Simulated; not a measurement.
# Yb2Cu6Si2Te6Ti2, PBE: a self-consistent calculation at fixed positions

Program: an electronic-structure code (development build), plane waves with its own PAW datasets. The cell is a stack of two films. It was generated, and needn't be a real material.

## Input

Lengths are in Å, energies in eV and positions fractional. Keys for the starting density, mixing and convergence are left out.

```yaml
crystal:
  lattice:
    - [4.013719, 0.035931, 0.025503]
    - [-0.063109, -7.044524, 0.005263]
    - [0.089547, -0.010521, 14.114143]
  atoms:
    - { symbol: Yb, position: [0.134174, 0.021832, 0.207533] }
    - { symbol: Yb, position: [0.17367, 0.501586, 0.21568] }
    - { symbol: Cu, position: [0.139034, 0.255924, 0.041075] }
    - { symbol: Cu, position: [0.639394, 0.759865, 0.126528] }
    - { symbol: Si, position: [0.107342, 0.779731, 0.042764] }
    - { symbol: Si, position: [0.649335, 0.241555, 0.126263] }
    - { symbol: Te, position: [0.684628, 0.343059, 0.858368] }
    - { symbol: Te, position: [0.124067, 0.517594, 0.400952] }
    - { symbol: Te, position: [0.584608, 0.082674, 0.415152] }
    - { symbol: Te, position: [0.129358, 0.804489, 0.852598] }
    - { symbol: Cu, position: [0.115525, 0.135207, 0.89767] }
    - { symbol: Cu, position: [0.645089, 0.763817, 0.345067] }
    - { symbol: Cu, position: [0.613196, 0.395796, 0.697261] }
    - { symbol: Cu, position: [0.139277, 0.516891, 0.584897] }
    - { symbol: Ti, position: [0.635927, 0.023793, 0.778991] }
    - { symbol: Ti, position: [0.135539, 0.855486, 0.488524] }
    - { symbol: Te, position: [0.656026, 0.712503, 0.645442] }
    - { symbol: Te, position: [0.157451, 0.130914, 0.632762] }
kpoints:
  mp_grid: { grid: [5, 3, 2], shift: [0.0, 0.0, 0.0] }
magnetization:
  spin_polarized: false
scf:
  occupations: { method: fermi_dirac }
  lower_state_search: "off"
hamiltonian:
  pseudopotentials: { kind: paw }
  xc: pbe
basis:
  ecutwfc: 420
```

## Result

- Free energy: -115493.7259 eV per cell, -6416.3181 eV per atom (its zero depends on the PAW datasets)
- Energy extrapolated to zero smearing: -115493.5219 eV per cell
- Valence electrons: 290
- k-points at the start of the run: 16
- Spin: not polarised

Electrons near each atom are the smooth valence density's integral over a sphere (radii in Å: Yb 1.40, Cu 1.40, Si 1.40, Te 1.40, Ti 1.40). The spheres may overlap, only waves up to 11 Å⁻¹ are summed, and the values aren't ionic charges.

| Atom | Electrons |
|---|---|
| Yb 1 | 22.09 |
| Yb 2 | 22.16 |
| Cu 3 | 18.72 |
| Cu 4 | 18.64 |
| Si 5 | 3.22 |
| Si 6 | 3.34 |
| Te 7 | 14.37 |
| Te 8 | 14.29 |
| Te 9 | 14.21 |
| Te 10 | 14.25 |
| Cu 11 | 18.98 |
| Cu 12 | 18.53 |
| Cu 13 | 18.86 |
| Cu 14 | 18.63 |
| Ti 15 | 10.99 |
| Ti 16 | 10.83 |
| Te 17 | 14.29 |
| Te 18 | 14.16 |

Long-wave Fourier components of the smooth valence density, as its integral over the cell times exp(-iG·r), in electrons:

| h k l | d, Å | Re | Im |
|---|---|---|---|
| 0 0 1 | 14.113 | -5.33 | -2.46 |
| 0 0 2 | 7.057 | -27.9 | -13.9 |
| 0 1 0 | 7.044 | 1.04 | -1.21 |
| 0 1 1 | 6.307 | 50.9 | -31.2 |
| 0 1 -1 | 6.298 | -10.9 | -25.0 |
| 0 1 2 | 4.989 | 7.36 | 17.1 |
| 0 1 -2 | 4.981 | 1.64 | -34.5 |
| 0 0 3 | 4.704 | -13.2 | 10.6 |
| 1 0 0 | 4.013 | 23.3 | -30.2 |
| 0 1 3 | 3.915 | -17.3 | -18.4 |
| 0 1 -3 | 3.909 | -29.7 | -3.35 |
| 1 0 1 | 3.873 | -5.17 | -17.1 |
| 1 0 -1 | 3.847 | 35.7 | 2.11 |
| 0 0 4 | 3.528 | -55.9 | 24.6 |

This state isn't known to be the ground state.
